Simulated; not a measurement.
# Ga2SrH2, PBE: a self-consistent calculation at fixed positions

Program: an electronic-structure code (development build), plane waves with its own PAW datasets. The cell is a crystal's, with a point defect. It was generated, and needn't be a real material.

## Input

Lengths are in Å, energies in eV and positions fractional. Keys for the starting density, mixing and convergence are left out.

```yaml
crystal:
  lattice:
    - [2.174966, 3.773677, -0.008124]
    - [-2.185393, 3.779697, 0.001818]
    - [-0.010633, -0.003894, 4.671889]
  atoms:
    - { symbol: Ga, position: [0.37355, 0.311068, 0.489667] }
    - { symbol: Sr, position: [0.674536, 0.663239, 0.547321] }
    - { symbol: H, position: [0.320132, 0.329603, 0.097604] }
    - { symbol: H, position: [0.663867, 0.665273, 0.897676] }
    - { symbol: Ga, position: [0.995846, 0.014271, 0.986885] }
kpoints:
  mp_grid: { grid: [5, 5, 4], shift: [0.5, 0.0, 0.5] }
magnetization:
  spin_polarized: false
scf:
  occupations: { method: fermi_dirac }
  lower_state_search: "off"
hamiltonian:
  pseudopotentials: { kind: paw }
  xc: pbe
basis:
  ecutwfc: 420
```

## Result

- Free energy: -11137.0434 eV per cell, -2227.4087 eV per atom (its zero depends on the PAW datasets)
- Energy extrapolated to zero smearing: -11137.0086 eV per cell
- Valence electrons: 38
- k-points at the start of the run: 50
- Spin: not polarised

Electrons near each atom are the smooth valence density's integral over a sphere (radii in Å: Ga 1.40, Sr 1.40, H 0.66). The spheres may overlap, only waves up to 11 Å⁻¹ are summed, and the values aren't ionic charges.

| Atom | Electrons |
|---|---|
| Ga 1 | 12.21 |
| Sr 2 | 8.67 |
| H 3 | 0.57 |
| H 4 | 0.72 |
| Ga 5 | 11.65 |

Long-wave Fourier components of the smooth valence density, as its integral over the cell times exp(-iG·r), in electrons:

| h k l | d, Å | Re | Im |
|---|---|---|---|
| 0 0 1 | 4.672 | -5.29 | 2.33 |
| 0 1 0 | 3.781 | 2.42 | -5.23 |
| 1 1 0 | 3.777 | 2.10 | 3.52 |
| 1 0 0 | 3.772 | -0.45 | -1.68 |
| 0 1 1 | 2.943 | 11.6 | 4.11 |
| 1 0 -1 | 2.942 | 18.9 | 2.33 |
| 1 1 -1 | 2.939 | 11.7 | -5.51 |
| 1 1 1 | 2.935 | 16.4 | -4.91 |
| 0 1 -1 | 2.934 | 16.1 | 3.65 |
| 1 0 1 | 2.928 | 14.2 | 3.26 |
| 0 0 2 | 2.336 | 18.4 | 0.49 |
| 1 2 0 | 2.183 | 18.6 | -0.86 |
| 1 -1 0 | 2.180 | 18.1 | -2.13 |
| 2 1 0 | 2.178 | 18.2 | -3.01 |

This state isn't known to be the ground state.
